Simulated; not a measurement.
# CuI, r2SCAN +U with spin-orbit coupling: a self-consistent calculation at fixed positions

Program: an electronic-structure code (development build), plane waves with its own PAW datasets. The cell is strained, with displaced atoms. It was generated, and needn't be a real material.

## Input

Lengths are in Å, energies in eV and positions fractional. Keys for the starting density, mixing and convergence are left out.

```yaml
crystal:
  lattice:
    - [-0.020266, 3.02913, 3.033489]
    - [3.079717, -0.028821, 3.042045]
    - [3.078888, 3.036857, -0.027992]
  atoms:
    - { symbol: Cu, position: [0.978153, 0.004143, 0.014672], spin: 1, spin_axis: [0.71193, 0.70222, -0.00647] }
    - { symbol: I, position: [0.266679, 0.243636, 0.241152] }
kpoints:
  mp_grid: { grid: [5, 5, 5], shift: [0.5, 0.5, 0.5] }
magnetization:
  noncollinear: true
  spin_orbit: true
scf:
  occupations: { method: gaussian, width: 0.047 }
hamiltonian:
  pseudopotentials: { kind: paw_fr }
  xc: r2scan
  hubbard:
    projectors: all-electron-ortho-atomic
    sites: [{ species: Cu, l: d, u_eff: 1.62 }]
basis:
  ecutwfc: 500
```

## Result

- Free energy: -14145.8344 eV per cell, -7072.9172 eV per atom (its zero depends on the PAW datasets)
- Energy extrapolated to zero smearing: -14145.8344 eV per cell
- Valence electrons: 36
- k-points at the start of the run: 125
- Spin: spinor wavefunctions, with every site's spin moment under 0.01 μB

Electrons near each atom are the smooth valence density's integral over a sphere (radii in Å: Cu 1.40, I 1.40). The spheres may overlap, only waves up to 11 Å⁻¹ are summed, and the values aren't ionic charges.

| Atom | Electrons |
|---|---|
| Cu 1 | 18.40 |
| I 2 | 15.17 |

Eigenvalues of the Hubbard occupation matrices (spin and orbital together):

- Cu 1 3d: 0.99 0.99 0.99 0.99 0.99 0.99 0.99 0.99 0.99 0.99

Long-wave Fourier components of the smooth valence density, as its integral over the cell times exp(-iG·r), in electrons:

| h k l | d, Å | Re | Im |
|---|---|---|---|
| 0 1 0 | 3.551 | 16.1 | -11.9 |
| 0 0 1 | 3.550 | 16.2 | -12.9 |
| 1 0 0 | 3.538 | 14.2 | -9.26 |
| 1 1 1 | 3.507 | 15.6 | 11.7 |
| 0 1 1 | 3.089 | 4.39 | -2.75 |
| 1 1 0 | 3.052 | 4.41 | 2.31 |
| 1 0 1 | 3.047 | 4.48 | 1.17 |
| 1 0 -1 | 2.178 | 19.0 | 1.66 |
| 1 -1 0 | 2.177 | 19.2 | 0.97 |
| 0 1 -1 | 2.169 | 19.3 | 0.70 |
| 1 2 1 | 2.164 | 19.3 | 0.13 |
| 1 1 2 | 2.162 | 19.3 | -0.57 |
| 2 1 1 | 2.143 | 19.0 | 1.09 |
| 1 -1 -1 | 1.863 | 11.6 | 8.50 |

This state isn't known to be the ground state.
